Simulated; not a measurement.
# P2Cu2Pr, a composed functional: a self-consistent calculation at fixed positions

Program: an electronic-structure code (development build), plane waves with its own PAW datasets. The cell is a known structure type with other elements put in, then strained and with its atoms displaced. It was generated, and needn't be a real material.

## Input

Lengths are in Å, energies in eV and positions fractional. Keys for the starting density, mixing and convergence are left out.

```yaml
crystal:
  lattice:
    - [1.952901, 3.47313, -0.072311]
    - [-1.966551, 3.481011, -0.011815]
    - [-0.097157, -0.078004, 6.631003]
  atoms:
    - { symbol: P, position: [0.327325, 0.330342, 0.272172] }
    - { symbol: P, position: [0.660196, 0.66793, 0.741514] }
    - { symbol: Cu, position: [0.335165, 0.325798, 0.638677] }
    - { symbol: Cu, position: [0.668892, 0.66588, 0.362266] }
    - { symbol: Pr, position: [0.012693, 0.995277, 0.99832] }
kpoints:
  mp_grid: { grid: [5, 5, 3], shift: [0.0, 0.0, 0.5] }
magnetization:
  spin_polarized: false
scf:
  occupations: { method: gaussian, width: 0.0534 }
  lower_state_search: "off"
hamiltonian:
  pseudopotentials: { kind: paw }
  xc:
    exchange: { pbe: { weight: 1.0, kappa: 0.818, mu: 0.1076 } }
    correlation: pbesol
basis:
  ecutwfc: 420
```

## Result

- Free energy: -21463.6636 eV per cell, -4292.7327 eV per atom (its zero depends on the PAW datasets)
- Energy extrapolated to zero smearing: -21463.6455 eV per cell
- Valence electrons: 61
- k-points at the start of the run: 38
- Spin: not polarised

Electrons near each atom are the smooth valence density's integral over a sphere (radii in Å: P 1.39, Cu 1.40, Pr 1.40). The spheres may overlap, only waves up to 11 Å⁻¹ are summed, and the values aren't ionic charges.

| Atom | Electrons |
|---|---|
| P 1 | 4.67 |
| P 2 | 4.67 |
| Cu 3 | 18.63 |
| Cu 4 | 18.64 |
| Pr 5 | 10.45 |

Long-wave Fourier components of the smooth valence density, as its integral over the cell times exp(-iG·r), in electrons:

| h k l | d, Å | Re | Im |
|---|---|---|---|
| 0 0 1 | 6.627 | -13.2 | 0.21 |
| 1 1 0 | 3.476 | -11.7 | -0.67 |
| 0 1 0 | 3.420 | -10.4 | -0.20 |
| 1 0 0 | 3.407 | -11.0 | -0.43 |
| 0 0 2 | 3.314 | -2.93 | 0.55 |
| 1 1 -1 | 3.109 | 31.8 | -0.18 |
| 1 0 -1 | 3.078 | -0.90 | -0.14 |
| 0 1 1 | 3.057 | 31.3 | 1.02 |
| 1 1 1 | 3.049 | -0.36 | -0.32 |
| 0 1 -1 | 3.021 | -1.63 | -0.04 |
| 1 0 1 | 2.984 | 31.1 | -0.82 |
| 1 1 -2 | 2.428 | -14.6 | -0.49 |
| 1 0 -2 | 2.422 | 28.9 | -0.46 |
| 0 1 2 | 2.397 | -15.3 | -0.32 |

This state isn't known to be the ground state.
